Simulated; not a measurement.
# Pt2Ga3PbVO3, PBE: a self-consistent calculation at fixed positions

Program: an electronic-structure code (development build), plane waves with its own PAW datasets. The cell is a stack of two films. It was generated, and needn't be a real material.

## Input

Lengths are in Å, energies in eV and positions fractional. Keys for the starting density, mixing and convergence are left out.

```yaml
crystal:
  lattice:
    - [3.98681, 0.006212, 0.076382]
    - [0.007603, 4.81022, -0.143112]
    - [0.157184, -0.240625, 8.45623]
  atoms:
    - { symbol: Pt, position: [0.51244, 0.830395, 0.405354] }
    - { symbol: Pt, position: [0.499292, 0.505116, 0.059555] }
    - { symbol: Ga, position: [0.016642, 0.673031, 0.263896] }
    - { symbol: Ga, position: [0.531592, 0.268412, 0.406177] }
    - { symbol: Ga, position: [0.5044, 0.028023, 0.075622] }
    - { symbol: Pb, position: [0.244091, 0.656855, 0.613902] }
    - { symbol: V, position: [0.728903, 0.241002, 0.825213] }
    - { symbol: O, position: [0.738781, 0.83582, 0.847987] }
    - { symbol: O, position: [0.238796, 0.32216, 0.82554] }
    - { symbol: O, position: [0.809061, 0.310455, 0.615392] }
kpoints:
  mp_grid: { grid: [5, 4, 2], shift: [0.5, 0.0, 0.0] }
magnetization:
  spin_polarized: false
scf:
  occupations: { method: cold, width: 0.0264 }
  lower_state_search: "off"
hamiltonian:
  pseudopotentials: { kind: paw }
  xc: pbe
basis:
  ecutwfc: 420
```

## Result

- Free energy: -52912.2590 eV per cell, -5291.2259 eV per atom (its zero depends on the PAW datasets)
- Energy extrapolated to zero smearing: -52912.2588 eV per cell
- Valence electrons: 120
- k-points at the start of the run: 22
- Spin: not polarised

Electrons near each atom are the smooth valence density's integral over a sphere (radii in Å: Pt 1.40, Ga 1.40, Pb 1.40, V 1.40, O 0.95). The spheres may overlap, only waves up to 11 Å⁻¹ are summed, and the values aren't ionic charges.

| Atom | Electrons |
|---|---|
| Pt 1 | 17.72 |
| Pt 2 | 17.10 |
| Ga 3 | 12.19 |
| Ga 4 | 12.58 |
| Ga 5 | 12.23 |
| Pb 6 | 12.30 |
| V 7 | 12.86 |
| O 8 | 5.50 |
| O 9 | 5.59 |
| O 10 | 5.64 |

Long-wave Fourier components of the smooth valence density, as its integral over the cell times exp(-iG·r), in electrons:

| h k l | d, Å | Re | Im |
|---|---|---|---|
| 0 0 1 | 8.441 | -1.04 | -7.35 |
| 0 1 0 | 4.804 | -9.88 | 3.26 |
| 0 1 -1 | 4.284 | -18.5 | -8.16 |
| 0 0 2 | 4.220 | 6.47 | 8.74 |
| 0 1 1 | 4.074 | 15.1 | -11.8 |
| 1 0 0 | 3.985 | -36.0 | 7.17 |
| 1 0 1 | 3.657 | -9.43 | 18.2 |
| 1 0 -1 | 3.552 | -0.62 | -6.31 |
| 0 1 -2 | 3.266 | -3.38 | -13.2 |
| 0 1 2 | 3.083 | 7.56 | 8.28 |
| 1 1 0 | 3.074 | 4.96 | 16.2 |
| 1 -1 0 | 3.060 | -20.2 | 0.40 |
| 1 0 2 | 2.954 | -40.6 | -6.74 |
| 1 -1 1 | 2.940 | 1.38 | -1.52 |

This state isn't known to be the ground state.
